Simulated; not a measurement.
# O7SrAl2B, a composed functional: a self-consistent calculation at fixed positions

Program: an electronic-structure code (development build), plane waves with its own PAW datasets. The cell is a crystal's, with a point defect. It was generated, and needn't be a real material.

## Input

Lengths are in Å, energies in eV and positions fractional. Keys for the starting density, mixing and convergence are left out.

```yaml
crystal:
  lattice:
    - [2.408568, 4.175192, -0.002504]
    - [-2.413766, 4.178193, 0.001112]
    - [-0.004151, -2.785766, 7.842855]
  atoms:
    - { symbol: O, position: [0.502627, 0.503432, 0.494665] }
    - { symbol: O, position: [0.321334, 0.963428, 0.803788] }
    - { symbol: O, position: [0.528712, 0.306268, 0.801676] }
    - { symbol: O, position: [0.965156, 0.517938, 0.791147] }
    - { symbol: O, position: [0.479502, 0.047552, 0.213557] }
    - { symbol: O, position: [0.047958, 0.677751, 0.205241] }
    - { symbol: O, position: [0.673572, 0.461004, 0.206265] }
    - { symbol: Sr, position: [0.005681, 0.998503, 0.000344] }
    - { symbol: Al, position: [0.547255, 0.562452, 0.703629] }
    - { symbol: Al, position: [0.439967, 0.422762, 0.295925] }
    - { symbol: B, position: [0.749393, 0.734362, 0.214378] }
kpoints:
  mp_grid: { grid: [5, 5, 3], shift: [0.0, 0.0, 0.5] }
magnetization:
  spin_polarized: false
scf:
  occupations: { method: fermi_dirac }
  lower_state_search: "off"
hamiltonian:
  pseudopotentials: { kind: paw }
  xc: { exchange: r2scan, correlation: pbesol }
basis:
  ecutwfc: 500
```

## Result

- Free energy: -8798.3120 eV per cell, -799.8465 eV per atom (its zero depends on the PAW datasets)
- Energy extrapolated to zero smearing: -8798.2136 eV per cell
- Valence electrons: 61
- k-points at the start of the run: 38
- Spin: not polarised

Electrons near each atom are the smooth valence density's integral over a sphere (radii in Å: O 0.95, Sr 1.40, Al 1.40, B 1.15). The spheres may overlap, only waves up to 11 Å⁻¹ are summed, and the values aren't ionic charges.

| Atom | Electrons |
|---|---|
| O 1 | 5.98 |
| O 2 | 5.51 |
| O 3 | 5.54 |
| O 4 | 5.44 |
| O 5 | 6.01 |
| O 6 | 6.03 |
| O 7 | 5.96 |
| Sr 8 | 8.07 |
| Al 9 | 4.68 |
| Al 10 | 6.11 |
| B 11 | 4.76 |

Long-wave Fourier components of the smooth valence density, as its integral over the cell times exp(-iG·r), in electrons:

| h k l | d, Å | Re | Im |
|---|---|---|---|
| 0 0 1 | 7.842 | 11.7 | -3.01 |
| 0 1 0 | 4.115 | -5.43 | 0.45 |
| 1 1 -1 | 4.113 | -5.55 | -0.24 |
| 1 0 0 | 4.109 | -6.08 | 1.25 |
| 0 1 -1 | 3.936 | 5.36 | -0.68 |
| 1 0 -1 | 3.936 | 4.76 | -0.89 |
| 1 1 0 | 3.936 | 5.20 | 0.56 |
| 0 0 2 | 3.921 | -17.6 | 0.59 |
| 0 1 1 | 3.408 | 14.7 | 0.47 |
| 1 1 -2 | 3.406 | 14.7 | -1.36 |
| 1 0 1 | 3.402 | 14.5 | 0.41 |
| 1 0 -2 | 3.125 | 1.01 | -0.03 |
| 1 1 1 | 3.123 | 1.90 | 0.39 |
| 0 1 -2 | 3.123 | 0.89 | -0.90 |

This state isn't known to be the ground state.
